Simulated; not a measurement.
# I4Na3, r2SCAN: a self-consistent calculation at fixed positions

Program: an electronic-structure code (development build), plane waves with its own PAW datasets. The cell is a known structure type with other elements put in, at an estimated volume. It was generated, and needn't be a real material.

## Input

Lengths are in Å, energies in eV and positions fractional. Keys for the starting density, mixing and convergence are left out.

```yaml
crystal:
  lattice:
    - [4.80164, 0.0, 0.0]
    - [-2.40082, 4.158344, 0.0]
    - [-2.40082, 1.386115, 12.010114]
  atoms:
    - { symbol: I, position: [0.128, 0.872, 0.384] }
    - { symbol: I, position: [0.872, 0.128, 0.616] }
    - { symbol: Na, position: [0.217, 0.783, 0.651] }
    - { symbol: Na, position: [0.783, 0.217, 0.349] }
    - { symbol: I, position: [0.293, 0.707, 0.879] }
    - { symbol: I, position: [0.707, 0.293, 0.121] }
    - { symbol: Na, position: [0.0, 0.0, 0.0] }
kpoints:
  mp_grid: { grid: [4, 4, 2], shift: [0.0, 0.0, 0.0] }
magnetization:
  spin_polarized: false
scf:
  occupations: { method: fermi_dirac }
  lower_state_search: "off"
hamiltonian:
  pseudopotentials: { kind: paw }
  xc: r2scan
basis:
  ecutwfc: 500
```

## Result

- Free energy: -34584.7792 eV per cell, -4940.6827 eV per atom (its zero depends on the PAW datasets)
- Energy extrapolated to zero smearing: -34584.6700 eV per cell
- Valence electrons: 95
- k-points at the start of the run: 14
- Spin: not polarised

Electrons near each atom are the smooth valence density's integral over a sphere (radii in Å: I 1.40, Na 1.40). The spheres may overlap, only waves up to 11 Å⁻¹ are summed, and the values aren't ionic charges.

| Atom | Electrons |
|---|---|
| I 1 | 15.17 |
| I 2 | 15.17 |
| Na 3 | 8.46 |
| Na 4 | 8.46 |
| I 5 | 15.12 |
| I 6 | 15.12 |
| Na 7 | 8.22 |

Long-wave Fourier components of the smooth valence density, as its integral over the cell times exp(-iG·r), in electrons:

| h k l | d, Å | Re | Im |
|---|---|---|---|
| 0 0 1 | 12.010 | -2.13 | 0.00 |
| 0 0 2 | 6.005 | 7.64 | 0.00 |
| 0 1 0 | 4.131 | 21.2 | 0.00 |
| 1 0 0 | 4.131 | 21.2 | 0.00 |
| 1 -1 -1 | 4.131 | 21.2 | 0.00 |
| 0 1 1 | 4.052 | -28.6 | 0.00 |
| 1 0 -1 | 4.052 | -28.6 | 0.00 |
| 1 -1 0 | 4.052 | -28.6 | 0.00 |
| 0 0 3 | 4.003 | 19.4 | 0.00 |
| 0 1 -1 | 3.775 | 4.23 | 0.00 |
| 1 0 1 | 3.775 | 4.23 | 0.00 |
| 1 -1 -2 | 3.775 | 4.23 | 0.00 |
| 0 1 2 | 3.602 | -18.3 | 0.00 |
| 1 0 -2 | 3.602 | -18.3 | 0.00 |

This state isn't known to be the ground state.
